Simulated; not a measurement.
# HoF2, a composed functional: a self-consistent calculation at fixed positions

Program: an electronic-structure code (development build), plane waves with its own PAW datasets. The cell is a known structure type with other elements put in, then strained and with its atoms displaced. It was generated, and needn't be a real material.

## Input

Lengths are in Å, energies in eV and positions fractional. Keys for the starting density, mixing and convergence are left out.

```yaml
crystal:
  lattice:
    - [3.867311, -0.037114, -0.020871]
    - [-1.965797, 3.321533, -0.002159]
    - [-0.02009, -0.013998, 3.666388]
  atoms:
    - { symbol: Ho, position: [0.999991, 0.998448, 0.010015] }
    - { symbol: F, position: [0.346827, 0.680483, 0.497396] }
    - { symbol: F, position: [0.677423, 0.339293, 0.512945] }
kpoints:
  mp_grid: { grid: [5, 5, 5], shift: [0.5, 0.0, 0.0] }
magnetization:
  spin_polarized: false
scf:
  occupations: { method: fermi_dirac, width: 0.0265 }
hamiltonian:
  pseudopotentials: { kind: paw }
  xc: { exchange: r2scan, correlation: pbesol }
basis:
  ecutwfc: 500
```

## Result

- Free energy: -12964.2913 eV per cell, -4321.4304 eV per atom (its zero depends on the PAW datasets)
- Energy extrapolated to zero smearing: -12964.2735 eV per cell
- Valence electrons: 35
- k-points at the start of the run: 63
- Spin: not polarised

Electrons near each atom are the smooth valence density's integral over a sphere (radii in Å: Ho 1.40, F 0.96). The spheres may overlap, only waves up to 11 Å⁻¹ are summed, and the values aren't ionic charges.

| Atom | Electrons |
|---|---|
| Ho 1 | 18.73 |
| F 2 | 6.72 |
| F 3 | 6.72 |

Long-wave Fourier components of the smooth valence density, as its integral over the cell times exp(-iG·r), in electrons:

| h k l | d, Å | Re | Im |
|---|---|---|---|
| 0 0 1 | 3.666 | 3.05 | -0.57 |
| 1 -1 0 | 3.365 | 8.58 | -0.06 |
| 1 0 0 | 3.309 | 8.57 | 0.46 |
| 0 1 0 | 3.302 | 8.88 | 0.49 |
| 1 -1 -1 | 2.486 | 16.6 | 0.72 |
| 1 0 -1 | 2.473 | 17.2 | 0.51 |
| 1 -1 1 | 2.472 | 17.3 | -1.11 |
| 0 1 -1 | 2.463 | 16.1 | 0.73 |
| 0 1 1 | 2.444 | 16.8 | -1.10 |
| 1 0 1 | 2.440 | 16.2 | -1.23 |
| 2 -1 0 | 1.933 | 16.8 | -0.78 |
| 1 -2 0 | 1.929 | 16.8 | 0.19 |
| 1 1 0 | 1.897 | 16.4 | -0.95 |
| 0 0 2 | 1.833 | 15.6 | -1.53 |

This state isn't known to be the ground state.
